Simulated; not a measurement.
# C2Pb2Cl2O8, a composed functional: a self-consistent calculation at fixed positions

Program: an electronic-structure code (development build), plane waves with its own PAW datasets. The cell is a known structure type with other elements put in, then strained and with its atoms displaced. It was generated, and needn't be a real material.

## Input

Lengths are in Å, energies in eV and positions fractional. Keys for the starting density, mixing and convergence are left out.

```yaml
crystal:
  lattice:
    - [5.580896, -0.050798, -0.036158]
    - [-0.084415, 9.53076, 0.110303]
    - [-0.028428, 0.052185, 4.334655]
  atoms:
    - { symbol: C, position: [0.002217, 0.13339, 0.281824] }
    - { symbol: C, position: [0.475282, 0.860522, 0.763073] }
    - { symbol: Pb, position: [0.502621, 0.328789, 0.724542] }
    - { symbol: Pb, position: [0.015498, 0.694094, 0.246063] }
    - { symbol: Cl, position: [0.488701, 0.533372, 0.205758] }
    - { symbol: Cl, position: [0.978353, 0.45131, 0.659462] }
    - { symbol: O, position: [0.011085, 0.951488, 0.147183] }
    - { symbol: O, position: [0.50467, 0.03362, 0.646469] }
    - { symbol: O, position: [0.268503, 0.213283, 0.184903] }
    - { symbol: O, position: [0.261714, 0.784021, 0.63076] }
    - { symbol: O, position: [0.74479, 0.212701, 0.142999] }
    - { symbol: O, position: [0.728862, 0.800826, 0.606631] }
    - { symbol: O, position: [0.993275, 0.140958, 0.620011] }
    - { symbol: O, position: [0.49581, 0.863663, 0.147358] }
kpoints:
  mp_grid: { grid: [3, 2, 4], shift: [0.0, 0.5, 0.5] }
magnetization:
  spin_polarized: false
scf:
  occupations: { method: fermi_dirac }
  lower_state_search: "off"
hamiltonian:
  pseudopotentials: { kind: paw }
  xc: { exchange: rpbe, correlation: lyp }
basis:
  ecutwfc: 420
```

## Result

- Free energy: -31024.3861 eV per cell, -2216.0276 eV per atom (its zero depends on the PAW datasets)
- Energy extrapolated to zero smearing: -31024.0729 eV per cell
- Valence electrons: 98
- k-points at the start of the run: 12
- Spin: not polarised

Electrons near each atom are the smooth valence density's integral over a sphere (radii in Å: C 1.06, Pb 1.40, Cl 1.28, O 0.95). The spheres may overlap, only waves up to 11 Å⁻¹ are summed, and the values aren't ionic charges.

| Atom | Electrons |
|---|---|
| C 1 | 3.63 |
| C 2 | 3.71 |
| Pb 3 | 11.68 |
| Pb 4 | 11.73 |
| Cl 5 | 6.17 |
| Cl 6 | 6.17 |
| O 7 | 5.27 |
| O 8 | 5.27 |
| O 9 | 5.37 |
| O 10 | 5.60 |
| O 11 | 5.37 |
| O 12 | 5.38 |
| O 13 | 5.48 |
| O 14 | 5.31 |

Long-wave Fourier components of the smooth valence density, as its integral over the cell times exp(-iG·r), in electrons:

| h k l | d, Å | Re | Im |
|---|---|---|---|
| 0 1 0 | 9.528 | 6.25 | 0.52 |
| 1 0 0 | 5.580 | -1.95 | -1.20 |
| 1 -1 0 | 4.853 | -1.46 | -6.02 |
| 1 1 0 | 4.778 | 3.25 | 6.04 |
| 0 2 0 | 4.764 | -16.2 | 4.33 |
| 0 0 1 | 4.333 | -5.92 | -3.09 |
| 0 1 1 | 3.980 | 8.28 | -3.47 |
| 0 1 -1 | 3.910 | -7.38 | -1.30 |
| 1 -2 0 | 3.655 | -0.29 | 19.5 |
| 1 2 0 | 3.592 | -2.31 | -16.8 |
| 1 0 -1 | 3.444 | -0.58 | 13.7 |
| 1 0 1 | 3.402 | -4.59 | -14.2 |
| 1 -1 -1 | 3.270 | 3.75 | 4.93 |
| 0 2 1 | 3.244 | -14.2 | 3.47 |

This state isn't known to be the ground state.
